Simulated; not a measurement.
# Hg4Br3Ag4S4, a composed functional: a self-consistent calculation at fixed positions

Program: an electronic-structure code (development build), plane waves with its own PAW datasets. The cell is a crystal's, with a point defect. It was generated, and needn't be a real material.

## Input

Lengths are in Å, energies in eV and positions fractional. Keys for the starting density, mixing and convergence are left out.

```yaml
crystal:
  lattice:
    - [9.461329, 0.080552, -0.040457]
    - [0.038915, 4.890082, 0.077676]
    - [-0.039526, 0.157085, 8.97004]
  atoms:
    - { symbol: Hg, position: [0.256882, 0.485363, 0.786571] }
    - { symbol: Hg, position: [0.746199, 0.510161, 0.225344] }
    - { symbol: Br, position: [0.256327, 0.013731, 0.988581] }
    - { symbol: Br, position: [0.242521, 0.986641, 0.500535] }
    - { symbol: Br, position: [0.73851, 0.985538, 0.515858] }
    - { symbol: Ag, position: [0.092571, 0.009181, 0.203349] }
    - { symbol: Ag, position: [0.424436, 0.994404, 0.199463] }
    - { symbol: Ag, position: [0.575156, 0.993844, 0.806957] }
    - { symbol: Ag, position: [0.92903, 0.96547, 0.798544] }
    - { symbol: S, position: [0.984746, 0.531264, 0.746912] }
    - { symbol: S, position: [0.498664, 0.530579, 0.740905] }
    - { symbol: S, position: [0.5028, 0.503197, 0.246549] }
    - { symbol: S, position: [0.004244, 0.50117, 0.250808] }
    - { symbol: Hg, position: [0.003027, 0.504978, 0.512993] }
    - { symbol: Hg, position: [0.491465, 0.487939, 0.495121] }
kpoints:
  mp_grid: { grid: [2, 4, 2], shift: [0.5, 0.0, 0.0] }
magnetization:
  spin_polarized: false
scf:
  occupations: { method: cold, width: 0.0277 }
  lower_state_search: "off"
hamiltonian:
  pseudopotentials: { kind: paw }
  xc: { exchange: rpbe, correlation: pbe }
basis:
  ecutwfc: 420
```

## Result

- Free energy: -97697.4949 eV per cell, -6513.1663 eV per atom (its zero depends on the PAW datasets)
- Energy extrapolated to zero smearing: -97697.4949 eV per cell
- Valence electrons: 201
- k-points at the start of the run: 8
- Spin: not polarised

Electrons near each atom are the smooth valence density's integral over a sphere (radii in Å: Hg 1.40, Br 1.40, Ag 1.40, S 1.32). The spheres may overlap, only waves up to 11 Å⁻¹ are summed, and the values aren't ionic charges.

| Atom | Electrons |
|---|---|
| Hg 1 | 18.58 |
| Hg 2 | 18.62 |
| Br 3 | 6.22 |
| Br 4 | 6.05 |
| Br 5 | 6.05 |
| Ag 6 | 18.00 |
| Ag 7 | 18.03 |
| Ag 8 | 17.89 |
| Ag 9 | 18.01 |
| S 10 | 5.70 |
| S 11 | 5.56 |
| S 12 | 5.58 |
| S 13 | 5.39 |
| Hg 14 | 18.86 |
| Hg 15 | 18.84 |

Long-wave Fourier components of the smooth valence density, as its integral over the cell times exp(-iG·r), in electrons:

| h k l | d, Å | Re | Im |
|---|---|---|---|
| 1 0 0 | 9.460 | -2.44 | -9.51 |
| 0 0 1 | 8.966 | -14.5 | 1.51 |
| 1 0 -1 | 6.537 | -4.89 | -8.81 |
| 1 0 1 | 6.478 | 1.72 | -3.21 |
| 0 1 0 | 4.888 | -3.91 | 4.84 |
| 2 0 0 | 4.730 | 37.1 | -0.74 |
| 0 0 2 | 4.483 | -50.3 | 0.80 |
| 1 1 0 | 4.372 | -5.25 | -2.91 |
| 0 1 1 | 4.353 | 36.6 | 0.20 |
| 1 -1 0 | 4.313 | 4.61 | -8.69 |
| 0 1 -1 | 4.232 | 42.6 | 0.58 |
| 2 0 -1 | 4.199 | -17.3 | -3.84 |
| 2 0 1 | 4.168 | -26.0 | 3.00 |
| 1 0 -2 | 4.066 | 3.81 | -1.59 |

This state isn't known to be the ground state.
